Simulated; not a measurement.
# Au2Sb4La2, HSE06: a self-consistent calculation at fixed positions

Program: an electronic-structure code (development build), plane waves with its own PAW datasets. The cell is strained, with displaced atoms. It was generated, and needn't be a real material.

## Input

Lengths are in Å, energies in eV and positions fractional. Keys for the starting density, mixing and convergence are left out.

```yaml
crystal:
  lattice:
    - [4.414458, -0.13873, -0.02014]
    - [-0.13873, 4.364718, -0.010279]
    - [-0.047362, -0.024172, 10.256094]
  atoms:
    - { symbol: Au, position: [0.740036, 0.170297, 0.976525] }
    - { symbol: Au, position: [0.175041, 0.718438, 0.023354] }
    - { symbol: Sb, position: [0.340079, 0.217807, 0.187585] }
    - { symbol: Sb, position: [0.698267, 0.766234, 0.796397] }
    - { symbol: La, position: [0.168672, 0.217052, 0.753122] }
    - { symbol: La, position: [0.707927, 0.711662, 0.275538] }
    - { symbol: Sb, position: [0.751904, 0.17602, 0.526778] }
    - { symbol: Sb, position: [0.254497, 0.774273, 0.507365] }
kpoints:
  mp_grid: { grid: [3, 3, 1], shift: [0, 0, 0] }
magnetization:
  spin_polarized: false
scf:
  occupations: { method: fermi_dirac }
hamiltonian:
  pseudopotentials: { kind: paw }
  xc: hse06
basis:
  ecutwfc: 420
```

## Result

The hybrid ran on the mesh above. Its free energy and density were then corrected to a 4×4×2 mesh, by adding the change that a PBE run showed between the two meshes.

- Free energy: -64772.8144 eV per cell, -8096.6018 eV per atom (its zero depends on the PAW datasets)
- Valence electrons: 120
- k-points at the start of the run: 5
- Spin: not polarised

Electrons near each atom are the smooth valence density's integral over a sphere (radii in Å: Au 1.40, Sb 1.40, La 1.40). The spheres may overlap, only waves up to 11 Å⁻¹ are summed, and the values aren't ionic charges.

| Atom | Electrons |
|---|---|
| Au 1 | 17.96 |
| Au 2 | 17.83 |
| Sb 3 | 13.31 |
| Sb 4 | 13.32 |
| La 5 | 8.36 |
| La 6 | 8.30 |
| Sb 7 | 13.24 |
| Sb 8 | 13.22 |

Long-wave Fourier components of the smooth valence density, as its integral over the cell times exp(-iG·r), in electrons:

| h k l | d, Å | Re | Im |
|---|---|---|---|
| 0 0 1 | 10.256 | 15.9 | 3.66 |
| 0 0 2 | 5.128 | 20.7 | -4.36 |
| 1 0 0 | 4.408 | -2.57 | 3.34 |
| 0 1 0 | 4.358 | 14.3 | 2.71 |
| 1 0 -1 | 4.063 | 15.7 | -5.52 |
| 1 0 1 | 4.036 | -10.0 | 5.69 |
| 0 1 -1 | 4.019 | 2.66 | -5.68 |
| 0 1 1 | 4.004 | -4.74 | 2.33 |
| 0 0 3 | 3.419 | -9.31 | 2.99 |
| 1 0 -2 | 3.358 | 26.7 | -0.93 |
| 0 1 -2 | 3.329 | 15.1 | 1.78 |
| 1 0 2 | 3.327 | -7.02 | -1.55 |
| 0 1 2 | 3.312 | -1.38 | 1.44 |
| 1 -1 0 | 3.202 | -16.9 | 3.90 |

This state isn't known to be the ground state.
